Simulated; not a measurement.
# FMg, PBE: a self-consistent calculation at fixed positions

Program: an electronic-structure code (development build), plane waves with its own PAW datasets. The cell is a known structure type with other elements put in, at an estimated volume. It was generated, and needn't be a real material.

## Input

Lengths are in Å, energies in eV and positions fractional. Keys for the starting density, mixing and convergence are left out.

```yaml
crystal:
  lattice:
    - [2.973045, 0.0, 0.0]
    - [0.0, 2.973045, 0.0]
    - [0.0, 0.0, 2.973045]
  atoms:
    - { symbol: F, position: [0.0, 0.0, 0.0] }
    - { symbol: Mg, position: [0.5, 0.5, 0.5] }
kpoints:
  mp_grid: { grid: [6, 6, 6], shift: [0.0, 0.0, 0.0] }
magnetization:
  spin_polarized: false
scf:
  occupations: { method: fermi_dirac, width: 0.0415 }
  lower_state_search: "off"
hamiltonian:
  pseudopotentials: { kind: paw }
  xc: pbe
basis:
  ecutwfc: 420
```

## Result

- Free energy: -2732.3731 eV per cell, -1366.1865 eV per atom (its zero depends on the PAW datasets)
- Energy extrapolated to zero smearing: -2732.3697 eV per cell
- Valence electrons: 17
- k-points at the start of the run: 20
- Spin: not polarised

Electrons near each atom are the smooth valence density's integral over a sphere (radii in Å: F 0.96, Mg 1.40). The spheres may overlap, only waves up to 11 Å⁻¹ are summed, and the values aren't ionic charges.

| Atom | Electrons |
|---|---|
| F 1 | 6.66 |
| Mg 2 | 8.86 |

Long-wave Fourier components of the smooth valence density, as its integral over the cell times exp(-iG·r), in electrons:

| h k l | d, Å | Re | Im |
|---|---|---|---|
| 0 0 1 | 2.973 | -1.58 | 0.00 |
| 0 1 0 | 2.973 | -1.58 | 0.00 |
| 1 0 0 | 2.973 | -1.58 | 0.00 |
| 0 1 1 | 2.102 | 10.1 | 0.00 |
| 0 1 -1 | 2.102 | 10.1 | 0.00 |
| 1 0 1 | 2.102 | 10.1 | 0.00 |
| 1 0 -1 | 2.102 | 10.1 | 0.00 |
| 1 1 0 | 2.102 | 10.1 | 0.00 |
| 1 -1 0 | 2.102 | 10.1 | 0.00 |
| 1 1 1 | 1.716 | -1.94 | 0.00 |
| 1 1 -1 | 1.716 | -1.94 | 0.00 |
| 1 -1 1 | 1.716 | -1.94 | 0.00 |
| 1 -1 -1 | 1.716 | -1.94 | 0.00 |
| 0 0 2 | 1.486 | 7.13 | 0.00 |

This state isn't known to be the ground state.
